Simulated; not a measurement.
# Eu2Os3B4, PBE: a self-consistent calculation at fixed positions

Program: an electronic-structure code (development build), plane waves with its own PAW datasets. The cell is a crystal's, with a point defect. It was generated, and needn't be a real material.

## Input

Lengths are in Å, energies in eV and positions fractional. Keys for the starting density, mixing and convergence are left out.

```yaml
crystal:
  lattice:
    - [-0.058214, 3.96284, -0.051362]
    - [0.71983, -2.05769, 5.279329]
    - [6.500208, -2.076227, 0.099764]
  atoms:
    - { symbol: Eu, position: [0.093791, 0.442399, 0.233558] }
    - { symbol: Eu, position: [0.421542, 0.596844, 0.743829] }
    - { symbol: Os, position: [0.821887, 0.847184, 0.394123] }
    - { symbol: Os, position: [0.617433, 0.145904, 0.598081] }
    - { symbol: B, position: [0.482625, 0.076504, 0.883419] }
    - { symbol: Os, position: [0.989218, 0.00483, 0.988671] }
    - { symbol: B, position: [0.744522, 0.507565, 0.507707] }
    - { symbol: B, position: [0.349779, 0.971948, 0.323016] }
    - { symbol: B, position: [0.094003, 0.032189, 0.694793] }
kpoints:
  mp_grid: { grid: [5, 4, 3], shift: [0.0, 0.5, 0.0] }
magnetization:
  spin_polarized: false
scf:
  occupations: { method: cold, width: 0.0191 }
  lower_state_search: "off"
hamiltonian:
  pseudopotentials: { kind: paw }
  xc: pbe
basis:
  ecutwfc: 420
```

## Result

- Free energy: -52298.2581 eV per cell, -5810.9176 eV per atom (its zero depends on the PAW datasets)
- Energy extrapolated to zero smearing: -52298.2582 eV per cell
- Valence electrons: 94
- k-points at the start of the run: 30
- Spin: not polarised

Electrons near each atom are the smooth valence density's integral over a sphere (radii in Å: Eu 1.40, Os 1.40, B 1.15). The spheres may overlap, only waves up to 11 Å⁻¹ are summed, and the values aren't ionic charges.

| Atom | Electrons |
|---|---|
| Eu 1 | 14.78 |
| Eu 2 | 14.88 |
| Os 3 | 15.35 |
| Os 4 | 15.55 |
| B 5 | 3.36 |
| Os 6 | 15.12 |
| B 7 | 3.65 |
| B 8 | 3.14 |
| B 9 | 3.42 |

Long-wave Fourier components of the smooth valence density, as its integral over the cell times exp(-iG·r), in electrons:

| h k l | d, Å | Re | Im |
|---|---|---|---|
| 0 0 1 | 6.405 | -10.2 | 2.43 |
| 0 1 0 | 5.244 | 9.01 | 1.91 |
| 0 1 1 | 4.371 | 3.38 | 1.52 |
| 0 1 -1 | 3.803 | 0.38 | -4.92 |
| 1 -1 -1 | 3.661 | 7.47 | 2.35 |
| 1 0 0 | 3.557 | 5.37 | 5.25 |
| 1 -1 0 | 3.517 | 8.20 | 15.0 |
| 1 0 -1 | 3.508 | 12.7 | 10.2 |
| 0 0 2 | 3.202 | -5.38 | 0.40 |
| 0 1 2 | 2.923 | 11.4 | 2.14 |
| 1 -1 -2 | 2.922 | 8.39 | -31.8 |
| 1 0 1 | 2.821 | 11.2 | -31.1 |
| 1 0 -2 | 2.751 | 9.84 | 8.44 |
| 1 -1 1 | 2.713 | 7.76 | 3.92 |

This state isn't known to be the ground state.
